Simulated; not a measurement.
# In2ZnTe4, PBE: a self-consistent calculation at fixed positions

Program: an electronic-structure code (development build), plane waves with its own PAW datasets. The cell is strained, with displaced atoms. It was generated, and needn't be a real material.

## Input

Lengths are in Å, energies in eV and positions fractional. Keys for the starting density, mixing and convergence are left out.

```yaml
crystal:
  lattice:
    - [0.102287, 6.292759, -0.103892]
    - [6.188989, 0.102287, -0.026929]
    - [3.172558, 3.301381, -6.094141]
  atoms:
    - { symbol: In, position: [0.490039, 0.504183, 0.994648] }
    - { symbol: In, position: [0.754348, 0.242488, 0.533719] }
    - { symbol: Zn, position: [0.982119, 0.064671, 0.014761] }
    - { symbol: Te, position: [0.329761, 0.326688, 0.772038] }
    - { symbol: Te, position: [0.621597, 0.133265, 0.258533] }
    - { symbol: Te, position: [0.820916, 0.890808, 0.76255] }
    - { symbol: Te, position: [0.108071, 0.614405, 0.293675] }
kpoints:
  mp_grid: { grid: [4, 4, 3], shift: [0.0, 0.0, 0.5] }
magnetization:
  spin_polarized: false
scf:
  occupations: { method: cold, width: 0.084 }
  lower_state_search: "off"
hamiltonian:
  pseudopotentials: { kind: paw }
  xc: pbe
basis:
  ecutwfc: 420
```

## Result

- Free energy: -42433.4676 eV per cell, -6061.9239 eV per atom (its zero depends on the PAW datasets)
- Energy extrapolated to zero smearing: -42433.4676 eV per cell
- Valence electrons: 102
- k-points at the start of the run: 26
- Spin: not polarised

Electrons near each atom are the smooth valence density's integral over a sphere (radii in Å: In 1.40, Zn 1.40, Te 1.40). The spheres may overlap, only waves up to 11 Å⁻¹ are summed, and the values aren't ionic charges.

| Atom | Electrons |
|---|---|
| In 1 | 11.56 |
| In 2 | 11.89 |
| Zn 3 | 11.59 |
| Te 4 | 14.37 |
| Te 5 | 14.25 |
| Te 6 | 14.44 |
| Te 7 | 14.19 |

Long-wave Fourier components of the smooth valence density, as its integral over the cell times exp(-iG·r), in electrons:

| h k l | d, Å | Re | Im |
|---|---|---|---|
| 0 0 1 | 6.026 | 9.41 | 2.01 |
| 1 0 1 | 5.653 | -4.68 | -11.1 |
| 0 1 1 | 5.522 | 4.37 | 7.50 |
| 1 0 0 | 5.499 | 0.22 | 12.3 |
| 0 1 0 | 5.486 | 2.54 | -18.9 |
| 1 1 1 | 4.483 | 10.5 | -10.8 |
| 1 -1 0 | 4.340 | 7.27 | 10.0 |
| 1 1 2 | 3.649 | 23.7 | -49.2 |
| 1 -1 1 | 3.551 | 25.2 | 44.2 |
| 1 1 0 | 3.547 | 15.8 | 38.6 |
| 1 -1 -1 | 3.493 | 35.4 | -33.6 |
| 1 0 2 | 3.438 | 9.00 | 6.32 |
| 0 1 2 | 3.382 | -8.68 | -12.2 |
| 0 1 -1 | 3.357 | -1.53 | -0.46 |

This state isn't known to be the ground state.
